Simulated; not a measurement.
# Te2U2O2, PBE: a self-consistent calculation at fixed positions

Program: an electronic-structure code (development build), plane waves with its own PAW datasets. The cell matches entry 1535734 of the Crystallography Open Database, at 1.004 times its volume per atom.

## Input

Lengths are in Å, energies in eV and positions fractional. Keys for the starting density, mixing and convergence are left out.

```yaml
crystal:
  lattice:
    - [4.01695, 0.0, 0.0]
    - [0.0, 4.01695, 0.0]
    - [0.0, 0.0, 7.510254]
  atoms:
    - { symbol: Te, position: [0.0, 0.5, 0.635] }
    - { symbol: Te, position: [0.5, 0.0, 0.365] }
    - { symbol: U, position: [0.0, 0.5, 0.17] }
    - { symbol: U, position: [0.5, 0.0, 0.83] }
    - { symbol: O, position: [0.0, 0.0, 0.0] }
    - { symbol: O, position: [0.5, 0.5, 0.0] }
kpoints:
  mp_grid: { grid: [5, 5, 3], shift: [0.0, 0.0, 0.5] }
magnetization:
  spin_polarized: false
scf:
  occupations: { method: fermi_dirac }
  lower_state_search: "off"
hamiltonian:
  pseudopotentials: { kind: paw }
  xc: pbe
basis:
  ecutwfc: 420
```

## Result

- Free energy: -43282.4726 eV per cell, -7213.7454 eV per atom (its zero depends on the PAW datasets)
- Energy extrapolated to zero smearing: -43282.1493 eV per cell
- Valence electrons: 72
- k-points at the start of the run: 12
- Spin: not polarised

Electrons near each atom are the smooth valence density's integral over a sphere (radii in Å: Te 1.40, U 1.40, O 0.95). The spheres may overlap, only waves up to 11 Å⁻¹ are summed, and the values aren't ionic charges.

| Atom | Electrons |
|---|---|
| Te 1 | 14.21 |
| Te 2 | 14.21 |
| U 3 | 10.87 |
| U 4 | 10.87 |
| O 5 | 5.70 |
| O 6 | 5.70 |

Long-wave Fourier components of the smooth valence density, as the integral over the cell of the density times exp(-iG·r), in electrons:

| h k l | d, Å | Re | Im |
|---|---|---|---|
| 0 0 1 | 7.510 | 3.58 | 0.00 |
| 0 0 2 | 3.755 | -1.00 | 0.00 |
| 0 1 1 | 3.542 | 0.00 | -3.95 |
| 0 1 -1 | 3.542 | 0.00 | 3.95 |
| 1 0 1 | 3.542 | 0.00 | 3.95 |
| 1 0 -1 | 3.542 | 0.00 | -3.95 |
| 1 1 0 | 2.840 | -19.1 | 0.00 |
| 1 -1 0 | 2.840 | -19.1 | 0.00 |
| 0 1 2 | 2.743 | 0.00 | 25.1 |
| 0 1 -2 | 2.743 | 0.00 | -25.1 |
| 1 0 2 | 2.743 | 0.00 | -25.1 |
| 1 0 -2 | 2.743 | 0.00 | 25.1 |
| 1 1 1 | 2.657 | 15.0 | 0.00 |
| 1 1 -1 | 2.657 | 15.0 | 0.00 |

This state isn't known to be the ground state.
